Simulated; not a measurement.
# V3B4, a composed functional: a self-consistent calculation at fixed positions

Program: an electronic-structure code (development build), plane waves with its own PAW datasets. The cell is a known structure type with other elements put in, then strained and with its atoms displaced. It was generated, and needn't be a real material.

## Input

Lengths are in Å, energies in eV and positions fractional. Keys for the starting density, mixing and convergence are left out.

```yaml
crystal:
  lattice:
    - [-0.093109, 0.076011, 2.935654]
    - [3.050417, 0.037052, -0.094181]
    - [1.652543, 6.505841, -1.347292]
  atoms:
    - { symbol: V, position: [0.192477, 0.800869, 0.386455] }
    - { symbol: V, position: [0.792817, 0.207928, 0.614458] }
    - { symbol: B, position: [0.329915, 0.642798, 0.715911] }
    - { symbol: B, position: [0.695143, 0.363787, 0.274456] }
    - { symbol: V, position: [0.50614, 0.992306, 0.018062] }
    - { symbol: B, position: [0.868185, 0.559549, 0.860598] }
    - { symbol: B, position: [0.031106, 0.468921, 0.136292] }
kpoints:
  mp_grid: { grid: [6, 6, 3], shift: [0.0, 0.0, 0.0] }
magnetization:
  spin_polarized: false
scf:
  occupations: { method: fermi_dirac }
  lower_state_search: "off"
hamiltonian:
  pseudopotentials: { kind: paw }
  xc: { exchange: { rpbe: 0.32, rpw86: 0.68 }, correlation: pbe }
basis:
  ecutwfc: 420
```

## Result

- Free energy: -9422.1805 eV per cell, -1346.0258 eV per atom (its zero depends on the PAW datasets)
- Energy extrapolated to zero smearing: -9422.1351 eV per cell
- Valence electrons: 51
- k-points at the start of the run: 56
- Spin: not polarised

Electrons near each atom are the smooth valence density's integral over a sphere (radii in Å: V 1.40, B 1.15). The spheres may overlap, only waves up to 11 Å⁻¹ are summed, and the values aren't ionic charges.

| Atom | Electrons |
|---|---|
| V 1 | 13.07 |
| V 2 | 13.04 |
| B 3 | 3.46 |
| B 4 | 3.69 |
| V 5 | 12.91 |
| B 6 | 3.49 |
| B 7 | 3.76 |

Long-wave Fourier components of the smooth valence density, as the integral over the cell of the density times exp(-iG·r), in electrons:

| h k l | d, Å | Re | Im |
|---|---|---|---|
| 0 0 1 | 6.517 | -3.69 | -1.29 |
| 0 0 2 | 3.259 | 7.56 | -2.25 |
| 0 1 1 | 2.983 | 11.0 | -0.55 |
| 0 1 0 | 2.948 | 8.53 | 0.54 |
| 1 0 0 | 2.890 | -1.90 | 1.46 |
| 1 0 -1 | 2.825 | -1.57 | 0.78 |
| 0 1 2 | 2.526 | -4.39 | -0.73 |
| 1 0 1 | 2.490 | -16.9 | 0.58 |
| 0 1 -1 | 2.463 | -4.04 | 1.40 |
| 1 0 -2 | 2.371 | -17.1 | -1.93 |
| 1 -1 -1 | 2.181 | 6.23 | -0.03 |
| 0 0 3 | 2.172 | 12.1 | -2.09 |
| 1 -1 0 | 2.081 | -17.2 | -0.56 |
| 1 -1 -2 | 2.056 | -14.2 | -1.77 |

This state isn't known to be the ground state.
